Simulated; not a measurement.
# Np2Cl6, a composed functional: a self-consistent calculation at fixed positions

Program: an electronic-structure code (development build), plane waves with its own PAW datasets. The cell matches entry 1536866 of the Crystallography Open Database, at 1.038 times its volume per atom.

## Input

Lengths are in Å, energies in eV and positions fractional. Keys for the starting density, mixing and convergence are left out.

```yaml
crystal:
  lattice:
    - [7.49672996, 0.0, 0.0]
    - [-3.74836498, 6.4923605, 0.0]
    - [0.0, 0.0, 4.32593209]
  atoms:
    - { symbol: Np, position: [0.3333, 0.6667, 0.25] }
    - { symbol: Np, position: [0.6666, 0.3333, 0.75] }
    - { symbol: Cl, position: [0.375, 0.292, 0.25] }
    - { symbol: Cl, position: [0.083, 0.375, 0.75] }
    - { symbol: Cl, position: [0.708, 0.083, 0.25] }
    - { symbol: Cl, position: [0.625, 0.708, 0.75] }
    - { symbol: Cl, position: [0.917, 0.625, 0.25] }
    - { symbol: Cl, position: [0.292, 0.917, 0.75] }
kpoints:
  mp_grid: { grid: [3, 3, 4], shift: [0.0, 0.0, 0.0] }
magnetization:
  spin_polarized: false
scf:
  occupations: { method: fermi_dirac }
  lower_state_search: "off"
hamiltonian:
  pseudopotentials: { kind: paw }
  xc: { exchange: { pbe: 0.4, rpw86: 0.6 }, correlation: lyp }
basis:
  ecutwfc: 420
```

## Result

- Free energy: -35763.7121 eV per cell, -4470.4640 eV per atom (its zero depends on the PAW datasets)
- Energy extrapolated to zero smearing: -35763.1841 eV per cell
- Valence electrons: 72
- k-points at the start of the run: 15
- Spin: not polarised

Electrons near each atom are the smooth valence density's integral over a sphere (radii in Å: Np 1.40, Cl 1.28). The spheres may overlap, only waves up to 11 Å⁻¹ are summed, and the values aren't ionic charges.

| Atom | Electrons |
|---|---|
| Np 1 | 11.88 |
| Np 2 | 11.88 |
| Cl 3 | 6.24 |
| Cl 4 | 6.24 |
| Cl 5 | 6.24 |
| Cl 6 | 6.24 |
| Cl 7 | 6.24 |
| Cl 8 | 6.24 |

Long-wave Fourier components of the smooth valence density, as the integral over the cell of the density times exp(-iG·r), in electrons:

| h k l | d, Å | Re | Im |
|---|---|---|---|
| 0 1 0 | 6.492 | -13.1 | 0.00 |
| 1 0 0 | 6.492 | -13.2 | 0.00 |
| 1 -1 0 | 6.492 | -13.2 | 0.00 |
| 1 1 0 | 3.748 | 6.02 | 0.01 |
| 1 -2 0 | 3.748 | 6.01 | 0.01 |
| 2 -1 0 | 3.748 | 6.01 | 0.01 |
| 0 1 1 | 3.600 | 7.37 | 0.00 |
| 0 1 -1 | 3.600 | -7.37 | 0.00 |
| 1 0 1 | 3.600 | -7.37 | 0.00 |
| 1 0 -1 | 3.600 | 7.37 | 0.00 |
| 1 -1 1 | 3.600 | 7.37 | 0.00 |
| 1 -1 -1 | 3.600 | -7.37 | 0.00 |
| 0 2 0 | 3.246 | -9.90 | 0.00 |
| 2 0 0 | 3.246 | -9.89 | 0.00 |

This state isn't known to be the ground state.
